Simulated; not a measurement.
# Se8Si2Ag6, r2SCAN: a self-consistent calculation at fixed positions

Program: an electronic-structure code (development build), plane waves with its own PAW datasets. The cell is a known structure type with other elements put in, at an estimated volume. It was generated, and needn't be a real material.

## Input

Lengths are in Å, energies in eV and positions fractional. Keys for the starting density, mixing and convergence are left out.

```yaml
crystal:
  lattice:
    - [7.673508, 0.0, 0.0]
    - [0.0, 6.646582, 0.0]
    - [0.0, 0.0, 6.366148]
  atoms:
    - { symbol: Se, position: [0.5, 0.35974, 0.13075] }
    - { symbol: Se, position: [0.0, 0.64026, 0.63075] }
    - { symbol: Se, position: [0.2565, 0.13423, 0.63259] }
    - { symbol: Se, position: [0.2435, 0.86577, 0.13259] }
    - { symbol: Se, position: [0.7435, 0.13423, 0.63259] }
    - { symbol: Se, position: [0.7565, 0.86577, 0.13259] }
    - { symbol: Si, position: [0.5, 0.67035, 0.9906] }
    - { symbol: Si, position: [0.0, 0.32965, 0.4906] }
    - { symbol: Ag, position: [0.5, 0.35189, 0.49937] }
    - { symbol: Ag, position: [0.0, 0.64811, 0.99937] }
    - { symbol: Se, position: [0.5, 0.68123, 0.65521] }
    - { symbol: Se, position: [0.0, 0.31877, 0.15521] }
    - { symbol: Ag, position: [0.2536, 0.17207, 0.9864] }
    - { symbol: Ag, position: [0.2464, 0.82793, 0.4864] }
    - { symbol: Ag, position: [0.7464, 0.17207, 0.9864] }
    - { symbol: Ag, position: [0.7536, 0.82793, 0.4864] }
kpoints:
  mp_grid: { grid: [3, 3, 3], shift: [0.5, 0.5, 0.0] }
magnetization:
  spin_polarized: false
scf:
  occupations: { method: fermi_dirac }
  lower_state_search: "off"
hamiltonian:
  pseudopotentials: { kind: paw }
  xc: r2scan
basis:
  ecutwfc: 500
```

## Result

- Free energy: -90723.4038 eV per cell, -5670.2127 eV per atom (its zero depends on the PAW datasets)
- Energy extrapolated to zero smearing: -90723.2954 eV per cell
- Valence electrons: 250
- k-points at the start of the run: 8
- Spin: not polarised

Electrons near each atom are the smooth valence density's integral over a sphere (radii in Å: Se 1.40, Si 1.40, Ag 1.40). The spheres may overlap, only waves up to 11 Å⁻¹ are summed, and the values aren't ionic charges.

| Atom | Electrons |
|---|---|
| Se 1 | 15.45 |
| Se 2 | 15.45 |
| Se 3 | 15.49 |
| Se 4 | 15.49 |
| Se 5 | 15.49 |
| Se 6 | 15.49 |
| Si 7 | 3.58 |
| Si 8 | 3.58 |
| Ag 9 | 18.39 |
| Ag 10 | 18.39 |
| Se 11 | 15.54 |
| Se 12 | 15.54 |
| Ag 13 | 18.64 |
| Ag 14 | 18.64 |
| Ag 15 | 18.64 |
| Ag 16 | 18.64 |

Long-wave Fourier components of the smooth valence density, as its integral over the cell times exp(-iG·r), in electrons:

| h k l | d, Å | Re | Im |
|---|---|---|---|
| 0 1 0 | 6.647 | 17.0 | 0.00 |
| 1 1 0 | 5.024 | 0.00 | 21.0 |
| 1 -1 0 | 5.024 | 0.00 | -21.0 |
| 1 0 1 | 4.899 | 24.2 | -4.52 |
| 1 0 -1 | 4.899 | 24.2 | 4.52 |
| 0 1 1 | 4.598 | -1.21 | -27.0 |
| 0 1 -1 | 4.598 | 1.21 | -27.0 |
| 1 1 1 | 3.944 | -10.7 | -3.97 |
| 1 1 -1 | 3.944 | -10.7 | 3.97 |
| 1 -1 1 | 3.944 | -10.7 | -3.97 |
| 1 -1 -1 | 3.944 | -10.7 | 3.97 |
| 2 0 0 | 3.837 | -25.6 | 0.00 |
| 0 2 0 | 3.323 | -64.0 | 0.00 |
| 2 1 0 | 3.323 | -97.9 | 0.00 |

This state isn't known to be the ground state.
